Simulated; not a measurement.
# C2H6, r2SCAN: a self-consistent calculation at fixed positions

Program: an electronic-structure code (development build), plane waves with its own PAW datasets. The system is an isolated atom, molecule or cluster in a periodic box.

## Input

Lengths are in Å, energies in eV and positions fractional. Keys for the starting density, mixing and convergence are left out.

```yaml
crystal:
  lattice:
    - [12.135116, 0.0, 0.0]
    - [0.0, 12.138324, 0.0]
    - [0.0, 0.0, 11.299061]
  atoms:
    - { symbol: C, position: [0.455345386, 0.465151024, 0.507609214] }
    - { symbol: C, position: [0.547370801, 0.544910941, 0.492860044] }
    - { symbol: H, position: [0.431662792, 0.42598529, 0.414968985] }
    - { symbol: H, position: [0.4915769, 0.38627736, 0.546715908] }
    - { symbol: H, position: [0.38637948, 0.483062956, 0.551040083] }
    - { symbol: H, position: [0.506035315, 0.61372264, 0.450043578] }
    - { symbol: H, position: [0.61362052, 0.508468794, 0.43961754] }
    - { symbol: H, position: [0.572152056, 0.566836983, 0.585031015] }
kpoints:
  mp_grid: { grid: [1, 1, 1], shift: [0.0, 0.0, 0.0] }
magnetization:
  spin_polarized: false
scf:
  occupations: { method: fixed }
  lower_state_search: "off"
hamiltonian:
  pseudopotentials: { kind: paw }
  xc: r2scan
basis:
  ecutwfc: 500
```

## Result

- Free energy: -600.0162 eV per cell, -75.0020 eV per atom (its zero depends on the PAW datasets)
- Valence electrons: 14
- k-points at the start of the run: 1
- Spin: not polarised

Electrons near each atom are the smooth valence density's integral over a sphere (radii in Å: C 1.06, H 0.66). The spheres may overlap, only waves up to 11 Å⁻¹ are summed, and the values aren't ionic charges.

| Atom | Electrons |
|---|---|
| C 1 | 4.65 |
| C 2 | 4.66 |
| H 3 | 0.79 |
| H 4 | 0.83 |
| H 5 | 1.01 |
| H 6 | 0.89 |
| H 7 | 0.87 |
| H 8 | 0.85 |

Long-wave Fourier components of the smooth valence density, as its integral over the cell times exp(-iG·r), in electrons:

| h k l | d, Å | Re | Im |
|---|---|---|---|
| 0 1 0 | 12.138 | -12.7 | 0.14 |
| 1 0 0 | 12.135 | -12.6 | 0.07 |
| 0 0 1 | 11.299 | -13.1 | -0.06 |
| 1 1 0 | 8.582 | 10.3 | -0.19 |
| 1 -1 0 | 8.582 | 12.4 | 0.08 |
| 0 1 1 | 8.270 | 11.9 | -0.09 |
| 0 1 -1 | 8.270 | 11.7 | -0.20 |
| 1 0 1 | 8.269 | 11.9 | -0.01 |
| 1 0 -1 | 8.269 | 11.6 | -0.11 |
| 1 1 1 | 6.834 | -9.91 | 0.14 |
| 1 1 -1 | 6.834 | -9.38 | 0.21 |
| 1 -1 1 | 6.834 | -11.6 | -0.13 |
| 1 -1 -1 | 6.834 | -11.6 | -0.05 |
| 0 2 0 | 6.069 | 9.30 | -0.24 |

This state isn't known to be the ground state.
